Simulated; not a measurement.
# Sm3Pt3Ni3, PBE: a self-consistent calculation at fixed positions

Program: an electronic-structure code (development build), plane waves with its own PAW datasets. The cell is a known structure type with other elements put in, then strained and with its atoms displaced. It was generated, and needn't be a real material.

## Input

Lengths are in Å, energies in eV and positions fractional. Keys for the starting density, mixing and convergence are left out.

```yaml
crystal:
  lattice:
    - [3.630534, 6.156012, -0.103417]
    - [-3.61209, 6.145363, 0.013652]
    - [-0.064491, -0.02855, 3.917488]
  atoms:
    - { symbol: Sm, position: [0.435743, 0.570252, 0.022998] }
    - { symbol: Sm, position: [0.578716, 0.035508, 0.019972] }
    - { symbol: Sm, position: [0.98083, 0.44167, 0.972179] }
    - { symbol: Pt, position: [0.997443, 0.999982, 0.965441] }
    - { symbol: Ni, position: [0.731705, 0.271347, 0.493049] }
    - { symbol: Ni, position: [0.266215, 0.981084, 0.480469] }
    - { symbol: Ni, position: [0.977518, 0.763864, 0.480731] }
    - { symbol: Pt, position: [0.322726, 0.347071, 0.557866] }
    - { symbol: Pt, position: [0.643806, 0.675043, 0.529156] }
kpoints:
  mp_grid: { grid: [3, 3, 5], shift: [0.5, 0.0, 0.5] }
magnetization:
  spin_polarized: false
scf:
  occupations: { method: fermi_dirac }
  lower_state_search: "off"
hamiltonian:
  pseudopotentials: { kind: paw }
  xc: pbe
basis:
  ecutwfc: 420
```

## Result

- Free energy: -79813.2946 eV per cell, -8868.1438 eV per atom (its zero depends on the PAW datasets)
- Energy extrapolated to zero smearing: -79812.1107 eV per cell
- Valence electrons: 156
- k-points at the start of the run: 23
- Spin: not polarised

Electrons near each atom are the smooth valence density's integral over a sphere (radii in Å: Sm 1.40, Pt 1.40, Ni 1.38). The spheres may overlap, only waves up to 11 Å⁻¹ are summed, and the values aren't ionic charges.

| Atom | Electrons |
|---|---|
| Sm 1 | 13.88 |
| Sm 2 | 13.80 |
| Sm 3 | 13.79 |
| Pt 4 | 16.93 |
| Ni 5 | 17.51 |
| Ni 6 | 17.41 |
| Ni 7 | 17.43 |
| Pt 8 | 17.10 |
| Pt 9 | 17.16 |

Long-wave Fourier components of the smooth valence density, as its integral over the cell times exp(-iG·r), in electrons:

| h k l | d, Å | Re | Im |
|---|---|---|---|
| 1 0 0 | 6.246 | 1.10 | 3.55 |
| 0 1 0 | 6.232 | 3.80 | 1.15 |
| 1 1 0 | 6.150 | 9.12 | 1.45 |
| 0 0 1 | 3.916 | -25.8 | 4.68 |
| 1 -1 0 | 3.620 | 10.4 | -15.0 |
| 2 1 0 | 3.572 | 4.10 | 15.4 |
| 1 2 0 | 3.564 | 14.2 | -8.80 |
| 1 0 -1 | 3.372 | 4.21 | -1.01 |
| 0 1 1 | 3.347 | 5.70 | -8.58 |
| 1 1 -1 | 3.325 | 2.52 | 5.74 |
| 0 1 -1 | 3.285 | -1.93 | -0.24 |
| 1 1 1 | 3.281 | 1.79 | -0.09 |
| 1 0 1 | 3.266 | 6.03 | 2.57 |
| 2 0 0 | 3.123 | 7.91 | 3.03 |

This state isn't known to be the ground state.
